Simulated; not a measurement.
# Cl6GdTe4, a composed functional: a self-consistent calculation at fixed positions

Program: an electronic-structure code (development build), plane waves with its own PAW datasets. The cell is a known structure type with other elements put in, then strained and with its atoms displaced. It was generated, and needn't be a real material.

## Input

Lengths are in Å, energies in eV and positions fractional. Keys for the starting density, mixing and convergence are left out.

```yaml
crystal:
  lattice:
    - [7.099617, 0.063719, 0.015222]
    - [0.720322, 6.696429, -0.008739]
    - [2.073376, 1.985126, 7.369938]
  atoms:
    - { symbol: Cl, position: [0.12052, 0.646178, 0.113813] }
    - { symbol: Cl, position: [0.884391, 0.35082, 0.884734] }
    - { symbol: Gd, position: [0.999238, 0.005624, 0.000728] }
    - { symbol: Cl, position: [0.213558, 0.022862, 0.696009] }
    - { symbol: Cl, position: [0.792813, 0.979795, 0.299007] }
    - { symbol: Cl, position: [0.265667, 0.120175, 0.09032] }
    - { symbol: Cl, position: [0.730722, 0.865496, 0.906298] }
    - { symbol: Te, position: [0.504968, 0.430365, 0.280154] }
    - { symbol: Te, position: [0.506356, 0.590825, 0.709526] }
    - { symbol: Te, position: [0.283904, 0.685419, 0.443848] }
    - { symbol: Te, position: [0.728888, 0.302677, 0.543983] }
kpoints:
  mp_grid: { grid: [3, 3, 3], shift: [0.0, 0.0, 0.5] }
magnetization:
  spin_polarized: false
scf:
  occupations: { method: fermi_dirac }
  lower_state_search: "off"
hamiltonian:
  pseudopotentials: { kind: paw }
  xc: { exchange: { b88: 0.37, slater: 0.63 }, correlation: pbe }
basis:
  ecutwfc: 420
```

## Result

- Free energy: -42867.9428 eV per cell, -3897.0857 eV per atom (its zero depends on the PAW datasets)
- Energy extrapolated to zero smearing: -42867.4972 eV per cell
- Valence electrons: 124
- k-points at the start of the run: 14
- Spin: not polarised

Electrons near each atom are the smooth valence density's integral over a sphere (radii in Å: Cl 1.28, Gd 1.40, Te 1.40). The spheres may overlap, only waves up to 11 Å⁻¹ are summed, and the values aren't ionic charges.

| Atom | Electrons |
|---|---|
| Cl 1 | 6.15 |
| Cl 2 | 6.19 |
| Gd 3 | 16.22 |
| Cl 4 | 6.17 |
| Cl 5 | 6.20 |
| Cl 6 | 6.15 |
| Cl 7 | 6.12 |
| Te 8 | 13.97 |
| Te 9 | 13.89 |
| Te 10 | 13.96 |
| Te 11 | 13.88 |

Long-wave Fourier components of the smooth valence density, as its integral over the cell times exp(-iG·r), in electrons:

| h k l | d, Å | Re | Im |
|---|---|---|---|
| 0 0 1 | 7.369 | -1.39 | -1.20 |
| 1 0 0 | 6.836 | -6.39 | 1.04 |
| 0 1 0 | 6.466 | -5.38 | 0.90 |
| 1 0 1 | 5.767 | 20.8 | -0.26 |
| 0 1 1 | 5.628 | 25.3 | 1.07 |
| 1 1 1 | 4.929 | 6.07 | -2.62 |
| 1 1 0 | 4.808 | 53.9 | -3.24 |
| 1 -1 0 | 4.594 | 14.7 | 2.81 |
| 1 0 -1 | 4.492 | 35.1 | -0.96 |
| 0 1 -1 | 4.340 | 26.0 | -1.59 |
| 1 -1 -1 | 3.929 | 27.2 | -1.11 |
| 1 -1 1 | 3.869 | 19.5 | -1.15 |
| 0 0 2 | 3.684 | 7.82 | -0.17 |
| 1 0 2 | 3.638 | 20.7 | 0.55 |

This state isn't known to be the ground state.
